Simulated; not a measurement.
# Sm4Ti2, r2SCAN: a self-consistent calculation at fixed positions

Program: an electronic-structure code (development build), plane waves with its own PAW datasets. The cell is a known structure type with other elements put in, then strained and with its atoms displaced. It was generated, and needn't be a real material.

## Input

Lengths are in Å, energies in eV and positions fractional. Keys for the starting density, mixing and convergence are left out.

```yaml
crystal:
  lattice:
    - [5.03994, -0.030641, 0.063433]
    - [-2.546506, 4.351705, 0.011378]
    - [0.078823, 0.061835, 6.242936]
  atoms:
    - { symbol: Sm, position: [0.303387, 0.652554, 0.745368] }
    - { symbol: Sm, position: [0.684502, 0.353395, 0.226693] }
    - { symbol: Ti, position: [0.331808, 0.646646, 0.243917] }
    - { symbol: Ti, position: [0.662623, 0.330427, 0.744768] }
    - { symbol: Sm, position: [0.977337, 0.007043, 0.98965] }
    - { symbol: Sm, position: [0.038799, 0.054573, 0.499857] }
kpoints:
  mp_grid: { grid: [4, 4, 3], shift: [0.0, 0.0, 0.0] }
magnetization:
  spin_polarized: false
scf:
  occupations: { method: fermi_dirac, width: 0.0271 }
  lower_state_search: standard
hamiltonian:
  pseudopotentials: { kind: paw }
  xc: r2scan
basis:
  ecutwfc: 500
```

## Result

- Free energy: -38018.1395 eV per cell, -6336.3566 eV per atom (its zero depends on the PAW datasets)
- Energy extrapolated to zero smearing: -38018.1201 eV per cell
- Valence electrons: 88
- k-points at the start of the run: 26
- Spin: not polarised

Electrons near each atom are the smooth valence density's integral over a sphere (radii in Å: Sm 1.40, Ti 1.40). The spheres may overlap, only waves up to 11 Å⁻¹ are summed, and the values aren't ionic charges.

| Atom | Electrons |
|---|---|
| Sm 1 | 14.02 |
| Sm 2 | 14.00 |
| Ti 3 | 10.87 |
| Ti 4 | 10.88 |
| Sm 5 | 13.97 |
| Sm 6 | 13.96 |

Long-wave Fourier components of the smooth valence density, as its integral over the cell times exp(-iG·r), in electrons:

| h k l | d, Å | Re | Im |
|---|---|---|---|
| 0 0 1 | 6.240 | 1.63 | 1.02 |
| 1 -1 0 | 4.380 | 2.29 | 3.09 |
| 0 1 0 | 4.335 | -1.28 | -4.90 |
| 1 0 0 | 4.333 | 4.91 | -1.65 |
| 1 0 1 | 3.613 | 4.08 | 6.11 |
| 1 -1 1 | 3.606 | -3.02 | -1.35 |
| 0 1 1 | 3.595 | -2.64 | 3.96 |
| 1 -1 -1 | 3.565 | 1.59 | 1.07 |
| 0 1 -1 | 3.527 | 2.14 | 0.11 |
| 1 0 -1 | 3.507 | -4.61 | 3.85 |
| 0 0 2 | 3.120 | -14.6 | -2.98 |
| 1 0 2 | 2.571 | 27.1 | 2.25 |
| 0 1 2 | 2.557 | 27.9 | 0.34 |
| 1 -1 2 | 2.556 | 25.9 | 4.49 |

This state isn't known to be the ground state.
